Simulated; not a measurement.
# Bi4Fe4O12, PBE +U: a self-consistent calculation at fixed positions

Program: an electronic-structure code (development build), plane waves with its own PAW datasets. The cell matches entry 2102912 of the Crystallography Open Database, at 0.971 times its volume per atom.

## Input

Lengths are in Å, energies in eV and positions fractional. Keys for the starting density, mixing and convergence are left out.

```yaml
crystal:
  lattice:
    - [0.0, 3.19751147, 9.18891136]
    - [5.53825982, 0.0, 0.0]
    - [0.0, -3.19751147, 4.59445568]
  atoms:
    - { symbol: Bi, position: [0.0, 0.0, 0.0] }
    - { symbol: Bi, position: [0.5, 0.5, 0.0] }
    - { symbol: Bi, position: [0.0, 0.5, 0.5] }
    - { symbol: Bi, position: [0.5, 0.0, 0.5] }
    - { symbol: Fe, position: [0.22083, 0.0, 0.22083], spin: 4.0 }
    - { symbol: Fe, position: [0.72083, 0.5, 0.22083], spin: -4.0 }
    - { symbol: Fe, position: [0.22083, 0.5, 0.72083], spin: 4.0 }
    - { symbol: Fe, position: [0.72083, 0.0, 0.72083], spin: -4.0 }
    - { symbol: O, position: [0.46151, 0.93935, 0.93496] }
    - { symbol: O, position: [0.96151, 0.43935, 0.93496] }
    - { symbol: O, position: [0.16791, 0.76705, 0.52216] }
    - { symbol: O, position: [0.66791, 0.26705, 0.52216] }
    - { symbol: O, position: [0.22856, 0.2936, 0.40086] }
    - { symbol: O, position: [0.72856, 0.7936, 0.40086] }
    - { symbol: O, position: [0.22856, 0.2064, 0.90086] }
    - { symbol: O, position: [0.72856, 0.7064, 0.90086] }
    - { symbol: O, position: [0.46151, 0.56065, 0.43496] }
    - { symbol: O, position: [0.96151, 0.06065, 0.43496] }
    - { symbol: O, position: [0.16791, 0.73295, 0.02216] }
    - { symbol: O, position: [0.66791, 0.23295, 0.02216] }
kpoints:
  mp_grid: { grid: [3, 3, 4], shift: [0.0, 0.5, 0.0] }
magnetization:
  spin_polarized: true
scf:
  occupations: { method: methfessel_paxton, width: 0.0101 }
hamiltonian:
  pseudopotentials: { kind: paw }
  xc: pbe
  hubbard:
    projectors: all-electron-ortho-atomic
    sites: [{ species: Fe, l: d, u_eff: 6.31 }]
basis:
  ecutwfc: 420
```

## Result

- Free energy: -74301.6530 eV per cell, -3715.0827 eV per atom (its zero depends on the PAW datasets)
- Energy extrapolated to zero smearing: -74301.6530 eV per cell
- Valence electrons: 196
- k-points at the start of the run: 19 (the crystal's symmetry wasn't imposed)
- Spin: collinear
- Total spin moment of the cell: about 0.0 μB

Electrons near each atom are the smooth valence density's integral over a sphere (radii in Å: Bi 1.40, Fe 1.40, O 0.95). The spheres may overlap, only waves up to 11 Å⁻¹ are summed, and the values aren't ionic charges. The spin moments are the program's own, from other spheres that don't overlap.

| Atom | Electrons | Spin moment, μB |
|---|---|---|
| Bi 1 | 12.69 | 0.00 |
| Bi 2 | 12.69 | 0.00 |
| Bi 3 | 12.69 | 0.00 |
| Bi 4 | 12.69 | 0.00 |
| Fe 5 | 15.91 | -3.87 |
| Fe 6 | 15.91 | -3.87 |
| Fe 7 | 15.91 | 3.87 |
| Fe 8 | 15.91 | 3.87 |
| O 9 | 5.72 | -0.04 |
| O 10 | 5.72 | -0.04 |
| O 11 | 5.72 | -0.04 |
| O 12 | 5.72 | -0.04 |
| O 13 | 5.72 | -0.04 |
| O 14 | 5.72 | -0.04 |
| O 15 | 5.72 | 0.04 |
| O 16 | 5.72 | 0.04 |
| O 17 | 5.72 | 0.04 |
| O 18 | 5.72 | 0.04 |
| O 19 | 5.72 | 0.04 |
| O 20 | 5.72 | 0.04 |

Long-wave Fourier components of the smooth valence density, as its integral over the cell times exp(-iG·r), in electrons:

| h k l | d, Å | Re | Im |
|---|---|---|---|
| 1 1 1 | 3.937 | -19.8 | -31.5 |
| 1 -1 1 | 3.937 | -19.8 | -31.5 |
| 2 0 0 | 3.937 | -19.8 | -31.5 |
| 3 1 1 | 2.799 | 51.9 | 16.6 |
| 3 -1 1 | 2.799 | 51.9 | 16.6 |
| 2 0 2 | 2.799 | 51.9 | 16.6 |
| 0 2 0 | 2.769 | 52.3 | 0.00 |
| 1 1 -1 | 2.769 | 52.3 | 0.00 |
| 1 -1 -1 | 2.769 | 52.3 | 0.00 |
| 2 2 1 | 2.372 | -16.6 | 13.3 |
| 2 -2 1 | 2.372 | 16.6 | -13.3 |
| 1 1 2 | 2.372 | 16.6 | -13.3 |
| 1 -1 2 | 2.372 | -16.6 | 13.3 |
| 3 1 0 | 2.372 | 16.6 | -13.3 |

This state isn't known to be the ground state.
